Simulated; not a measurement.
# ON, r2SCAN: a self-consistent calculation at fixed positions

Program: an electronic-structure code (development build), plane waves with its own PAW datasets. The system is an isolated atom, molecule or cluster in a periodic box.

## Input

Lengths are in Å, energies in eV and positions fractional. Keys for the starting density, mixing and convergence are left out.

```yaml
crystal:
  lattice:
    - [9.03892, 0.0, 0.0]
    - [0.0, 7.966936, 0.0]
    - [0.0, 0.0, 8.377596]
  atoms:
    - { symbol: O, position: [0.572456295, 0.486705363, 0.472342082], spin: 1.0 }
    - { symbol: "N", position: [0.427543705, 0.513294637, 0.527657918] }
kpoints:
  mp_grid: { grid: [1, 1, 1], shift: [0.0, 0.0, 0.0] }
magnetization:
  spin_polarized: true
scf:
  occupations: { method: fermi_dirac }
hamiltonian:
  pseudopotentials: { kind: paw }
  xc: r2scan
basis:
  ecutwfc: 500
```

## Result

- Free energy: -947.8498 eV per cell, -473.9249 eV per atom (its zero depends on the PAW datasets)
- Energy extrapolated to zero smearing: -947.8424 eV per cell
- Valence electrons: 11
- k-points at the start of the run: 1
- Spin: collinear
- Total spin moment of the cell: about 1.0 μB

Electrons near each atom are the smooth valence density's integral over a sphere (radii in Å: O 0.95, N 1.02). The spheres may overlap, only waves up to 11 Å⁻¹ are summed, and the values aren't ionic charges. The spin moments are the program's own, from other spheres that don't overlap.

| Atom | Electrons | Spin moment, μB |
|---|---|---|
| O 1 | 5.49 | 0.08 |
| N 2 | 4.53 | 0.50 |

Long-wave Fourier components of the smooth valence density, as its integral over the cell times exp(-iG·r), in electrons:

| h k l | d, Å | Re | Im |
|---|---|---|---|
| 1 0 0 | 9.039 | -9.41 | 0.51 |
| 0 0 1 | 8.378 | -10.2 | -0.20 |
| 0 1 0 | 7.967 | -10.3 | -0.09 |
| 1 0 1 | 6.144 | 9.51 | -0.32 |
| 1 0 -1 | 6.144 | 8.00 | -0.69 |
| 1 1 0 | 5.977 | 9.23 | -0.41 |
| 1 -1 0 | 5.977 | 8.47 | -0.59 |
| 0 1 1 | 5.773 | 9.51 | 0.29 |
| 0 1 -1 | 5.773 | 9.74 | -0.10 |
| 1 1 1 | 4.865 | -9.22 | 0.22 |
| 1 1 -1 | 4.865 | -7.99 | 0.60 |
| 1 -1 1 | 4.865 | -8.70 | 0.41 |
| 1 -1 -1 | 4.865 | -7.07 | 0.76 |
| 2 0 0 | 4.519 | 5.55 | -0.94 |

This state isn't known to be the ground state.
